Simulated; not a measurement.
# Rh4Sr2, r2SCAN: a self-consistent calculation at fixed positions

Program: an electronic-structure code (development build), plane waves with its own PAW datasets. The cell matches entry 1523824 of the Crystallography Open Database, at 0.978 times its volume per atom.

## Input

Lengths are in Å, energies in eV and positions fractional. Keys for the starting density, mixing and convergence are left out.

```yaml
crystal:
  lattice:
    - [0.0, 3.819575, 3.819575]
    - [3.819575, 0.0, 3.819575]
    - [3.819575, 3.819575, 0.0]
  atoms:
    - { symbol: Rh, position: [0.625, 0.625, 0.625] }
    - { symbol: Rh, position: [0.125, 0.625, 0.625] }
    - { symbol: Rh, position: [0.625, 0.625, 0.125] }
    - { symbol: Rh, position: [0.625, 0.125, 0.625] }
    - { symbol: Sr, position: [0.0, 0.0, 0.0] }
    - { symbol: Sr, position: [0.25, 0.25, 0.25] }
kpoints:
  mp_grid: { grid: [4, 4, 4], shift: [0.0, 0.0, 0.0] }
magnetization:
  spin_polarized: false
scf:
  occupations: { method: gaussian, width: 0.0897 }
  lower_state_search: "off"
hamiltonian:
  pseudopotentials: { kind: paw }
  xc: r2scan
basis:
  ecutwfc: 500
```

## Result

- Free energy: -32772.8496 eV per cell, -5462.1416 eV per atom (its zero depends on the PAW datasets)
- Energy extrapolated to zero smearing: -32772.8373 eV per cell
- Valence electrons: 88
- k-points at the start of the run: 8
- Spin: not polarised

Electrons near each atom are the smooth valence density's integral over a sphere (radii in Å: Rh 1.40, Sr 1.40). The spheres may overlap, only waves up to 11 Å⁻¹ are summed, and the values aren't ionic charges.

| Atom | Electrons |
|---|---|
| Rh 1 | 16.33 |
| Rh 2 | 16.33 |
| Rh 3 | 16.33 |
| Rh 4 | 16.33 |
| Sr 5 | 8.21 |
| Sr 6 | 8.21 |

Long-wave Fourier components of the smooth valence density, as its integral over the cell times exp(-iG·r), in electrons:

| h k l | d, Å | Re | Im |
|---|---|---|---|
| 0 0 1 | 4.410 | -12.6 | 12.6 |
| 0 1 0 | 4.410 | -12.6 | 12.6 |
| 1 0 0 | 4.410 | -12.6 | 12.6 |
| 1 1 1 | 4.410 | -12.6 | -12.6 |
| 0 1 -1 | 2.701 | 7.88 | 0.00 |
| 1 0 -1 | 2.701 | 7.88 | 0.00 |
| 1 1 2 | 2.701 | 7.88 | 0.00 |
| 1 2 1 | 2.701 | 7.88 | 0.00 |
| 1 -1 0 | 2.701 | 7.88 | 0.00 |
| 2 1 1 | 2.701 | 7.88 | 0.00 |
| 0 1 2 | 2.303 | 14.7 | 14.7 |
| 0 2 1 | 2.303 | 14.7 | 14.7 |
| 1 0 2 | 2.303 | 14.7 | 14.7 |
| 1 1 -1 | 2.303 | 14.7 | -14.7 |

This state isn't known to be the ground state.
